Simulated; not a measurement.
# Cs2F6Co, a composed functional: a self-consistent calculation at fixed positions

Program: an electronic-structure code (development build), plane waves with its own PAW datasets. The cell matches entry 1532033 of the Crystallography Open Database, at 1.030 times its volume per atom.

## Input

Lengths are in Å, energies in eV and positions fractional. Keys for the starting density, mixing and convergence are left out.

```yaml
crystal:
  lattice:
    - [0.0, 4.5014, 4.5014]
    - [4.5014, 0.0, 4.5014]
    - [4.5014, 4.5014, 0.0]
  atoms:
    - { symbol: Cs, position: [0.25, 0.25, 0.25] }
    - { symbol: Cs, position: [0.75, 0.75, 0.75] }
    - { symbol: F, position: [0.805, 0.195, 0.195] }
    - { symbol: F, position: [0.195, 0.805, 0.195] }
    - { symbol: F, position: [0.195, 0.805, 0.805] }
    - { symbol: F, position: [0.805, 0.195, 0.805] }
    - { symbol: F, position: [0.195, 0.195, 0.805] }
    - { symbol: F, position: [0.805, 0.805, 0.195] }
    - { symbol: Co, position: [0.0, 0.0, 0.0] }
kpoints:
  mp_grid: { grid: [2, 2, 2], shift: [0, 0, 0] }
magnetization:
  spin_polarized: false
scf:
  occupations: { method: cold, width: 0.0349 }
hamiltonian:
  pseudopotentials: { kind: paw }
  xc: { exchange: pbe, correlation: pbe, exx: { coeff: 0.125 } }
basis:
  ecutwfc: 420
```

## Result

The hybrid ran on the mesh above. Its free energy and density were then corrected to a 4×4×4 mesh, by adding the change that a PBE run showed between the two meshes.

- Free energy: -21323.7946 eV per cell, -2369.3105 eV per atom (its zero depends on the PAW datasets)
- Valence electrons: 77
- k-points at the start of the run: 3
- Spin: not polarised

Electrons near each atom are the smooth valence density's integral over a sphere (radii in Å: Cs 1.40, F 0.96, Co 1.39). The spheres may overlap, only waves up to 11 Å⁻¹ are summed, and the values aren't ionic charges.

| Atom | Electrons |
|---|---|
| Cs 1 | 6.69 |
| Cs 2 | 6.69 |
| F 3 | 6.73 |
| F 4 | 6.73 |
| F 5 | 6.73 |
| F 6 | 6.73 |
| F 7 | 6.73 |
| F 8 | 6.73 |
| Co 9 | 19.50 |

Long-wave Fourier components of the smooth valence density, as its integral over the cell times exp(-iG·r), in electrons:

| h k l | d, Å | Re | Im |
|---|---|---|---|
| 0 0 1 | 5.198 | 28.1 | 0.00 |
| 0 1 0 | 5.198 | 28.1 | 0.00 |
| 1 0 0 | 5.198 | 28.1 | 0.00 |
| 1 1 1 | 5.198 | 28.1 | 0.00 |
| 0 1 1 | 4.501 | 19.3 | 0.00 |
| 1 0 1 | 4.501 | 19.3 | 0.00 |
| 1 1 0 | 4.501 | 19.3 | 0.00 |
| 0 1 -1 | 3.183 | 13.2 | 0.00 |
| 1 0 -1 | 3.183 | 13.2 | 0.00 |
| 1 1 2 | 3.183 | 13.2 | 0.00 |
| 1 2 1 | 3.183 | 13.2 | 0.00 |
| 1 -1 0 | 3.183 | 13.2 | 0.00 |
| 2 1 1 | 3.183 | 13.2 | 0.00 |
| 0 1 2 | 2.714 | 9.70 | 0.00 |

This state isn't known to be the ground state.
